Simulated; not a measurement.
# V2O8Cs4Na2, PBE: a self-consistent calculation at fixed positions

Program: an electronic-structure code (development build), plane waves with its own PAW datasets. The cell is disordered. It was generated, and needn't be a real material.

## Input

Lengths are in Å, energies in eV and positions fractional. Keys for the starting density, mixing and convergence are left out.

```yaml
crystal:
  lattice:
    - [6.613849, -0.081811, -0.964474]
    - [0.000988, 7.887938, -0.60056]
    - [-0.136455, -0.081538, 6.977748]
  atoms:
    - { symbol: V, position: [0.176462, 0.472011, 0.620562] }
    - { symbol: V, position: [0.36065, 0.702958, 0.928769] }
    - { symbol: O, position: [0.120194, 0.757223, 0.667929] }
    - { symbol: O, position: [0.27936, 0.74927, 0.234586] }
    - { symbol: Cs, position: [0.865919, 0.808479, 0.094353] }
    - { symbol: Cs, position: [0.578152, 0.833755, 0.565587] }
    - { symbol: O, position: [0.311414, 0.423591, 0.975195] }
    - { symbol: O, position: [0.388417, 0.096222, 0.771547] }
    - { symbol: Na, position: [0.036072, 0.021555, 0.542121] }
    - { symbol: Na, position: [0.789927, 0.478425, 0.364956] }
    - { symbol: O, position: [0.082661, 0.403423, 0.078956] }
    - { symbol: O, position: [0.172766, 0.246072, 0.804826] }
    - { symbol: O, position: [0.416214, 0.426851, 0.421148] }
    - { symbol: O, position: [0.315142, 0.211214, 0.566036] }
    - { symbol: Cs, position: [0.33156, 0.120536, 0.166746] }
    - { symbol: Cs, position: [0.663581, 0.374653, 0.798981] }
kpoints:
  mp_grid: { grid: [3, 3, 3], shift: [0.0, 0.5, 0.0] }
magnetization:
  spin_polarized: false
scf:
  occupations: { method: fermi_dirac }
  lower_state_search: "off"
hamiltonian:
  pseudopotentials: { kind: paw }
  xc: pbe
basis:
  ecutwfc: 420
```

## Result

- Free energy: -36001.6078 eV per cell, -2250.1005 eV per atom (its zero depends on the PAW datasets)
- Energy extrapolated to zero smearing: -36001.3270 eV per cell
- Valence electrons: 128
- k-points at the start of the run: 14
- Spin: not polarised

Electrons near each atom are the smooth valence density's integral over a sphere (radii in Å: V 1.40, O 0.95, Cs 1.40, Na 1.40). The spheres may overlap, only waves up to 11 Å⁻¹ are summed, and the values aren't ionic charges.

| Atom | Electrons |
|---|---|
| V 1 | 11.68 |
| V 2 | 11.70 |
| O 3 | 5.45 |
| O 4 | 5.41 |
| Cs 5 | 6.70 |
| Cs 6 | 6.70 |
| O 7 | 5.35 |
| O 8 | 5.40 |
| Na 9 | 8.28 |
| Na 10 | 8.23 |
| O 11 | 5.31 |
| O 12 | 5.35 |
| O 13 | 5.38 |
| O 14 | 5.40 |
| Cs 15 | 6.74 |
| Cs 16 | 6.73 |

Long-wave Fourier components of the smooth valence density, as its integral over the cell times exp(-iG·r), in electrons:

| h k l | d, Å | Re | Im |
|---|---|---|---|
| 0 1 0 | 7.879 | -17.5 | -1.58 |
| 0 0 1 | 6.858 | -5.53 | 16.5 |
| 1 0 0 | 6.594 | -3.86 | -39.9 |
| 0 1 -1 | 5.417 | -9.26 | 5.90 |
| 1 0 -1 | 5.199 | -20.1 | -2.56 |
| 1 -1 0 | 5.096 | 6.99 | 3.11 |
| 1 1 0 | 5.018 | -6.58 | 2.84 |
| 0 1 1 | 4.959 | 4.01 | 7.09 |
| 1 1 -1 | 4.454 | 6.93 | 1.46 |
| 1 0 1 | 4.406 | 7.79 | -6.22 |
| 1 -1 -1 | 4.234 | -0.68 | 7.25 |
| 1 -1 1 | 3.961 | -14.8 | 9.72 |
| 0 2 0 | 3.940 | -0.63 | 11.1 |
| 1 1 1 | 3.739 | -5.21 | -2.20 |

This state isn't known to be the ground state.
